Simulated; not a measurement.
# KHoS2, PBE: a self-consistent calculation at fixed positions

Program: an electronic-structure code (development build), plane waves with its own PAW datasets. The cell is disordered. It was generated, and needn't be a real material.

## Input

Lengths are in Å, energies in eV and positions fractional. Keys for the starting density, mixing and convergence are left out.

```yaml
crystal:
  lattice:
    - [4.334415, -0.824069, 0.19763]
    - [-0.095437, 4.587365, 0.532368]
    - [-0.533317, 0.372499, 5.312276]
  atoms:
    - { symbol: K, position: [0.28624, 0.828657, 0.279653] }
    - { symbol: Ho, position: [0.750174, 0.807863, 0.794668] }
    - { symbol: S, position: [0.702664, 0.397264, 0.35844] }
    - { symbol: S, position: [0.013343, 0.319619, 0.030883] }
kpoints:
  mp_grid: { grid: [4, 4, 4], shift: [0.5, 0.5, 0.5] }
magnetization:
  spin_polarized: false
scf:
  occupations: { method: fermi_dirac }
  lower_state_search: "off"
hamiltonian:
  pseudopotentials: { kind: paw }
  xc: pbe
basis:
  ecutwfc: 420
```

## Result

- Free energy: -14661.6026 eV per cell, -3665.4006 eV per atom (its zero depends on the PAW datasets)
- Energy extrapolated to zero smearing: -14661.2317 eV per cell
- Valence electrons: 42
- k-points at the start of the run: 32
- Spin: not polarised

Electrons near each atom are the smooth valence density's integral over a sphere (radii in Å: K 1.40, Ho 1.40, S 1.32). The spheres may overlap, only waves up to 11 Å⁻¹ are summed, and the values aren't ionic charges.

| Atom | Electrons |
|---|---|
| K 1 | 7.98 |
| Ho 2 | 18.87 |
| S 3 | 5.25 |
| S 4 | 5.28 |

Long-wave Fourier components of the smooth valence density, as the integral over the cell of the density times exp(-iG·r), in electrons:

| h k l | d, Å | Re | Im |
|---|---|---|---|
| 0 0 1 | 5.257 | 5.19 | 5.36 |
| 0 1 0 | 4.455 | 3.77 | 14.9 |
| 1 0 0 | 4.325 | 1.46 | 13.7 |
| 0 1 1 | 3.739 | -9.53 | 6.17 |
| 1 -1 0 | 3.452 | 6.20 | 3.71 |
| 1 0 -1 | 3.391 | 21.2 | 1.39 |
| 1 0 1 | 3.291 | -13.2 | 4.31 |
| 0 1 -1 | 3.137 | 11.0 | -2.93 |
| 1 -1 -1 | 3.125 | 12.0 | -12.5 |
| 1 1 0 | 2.842 | -8.06 | -1.83 |
| 1 -1 1 | 2.693 | -2.79 | 20.9 |
| 0 0 2 | 2.628 | -13.2 | 9.55 |
| 1 1 1 | 2.603 | -13.9 | -14.5 |
| 0 1 2 | 2.461 | -12.6 | -12.1 |

This state isn't known to be the ground state. Spin polarisation was switched off, and a magnetic state may lie much lower.
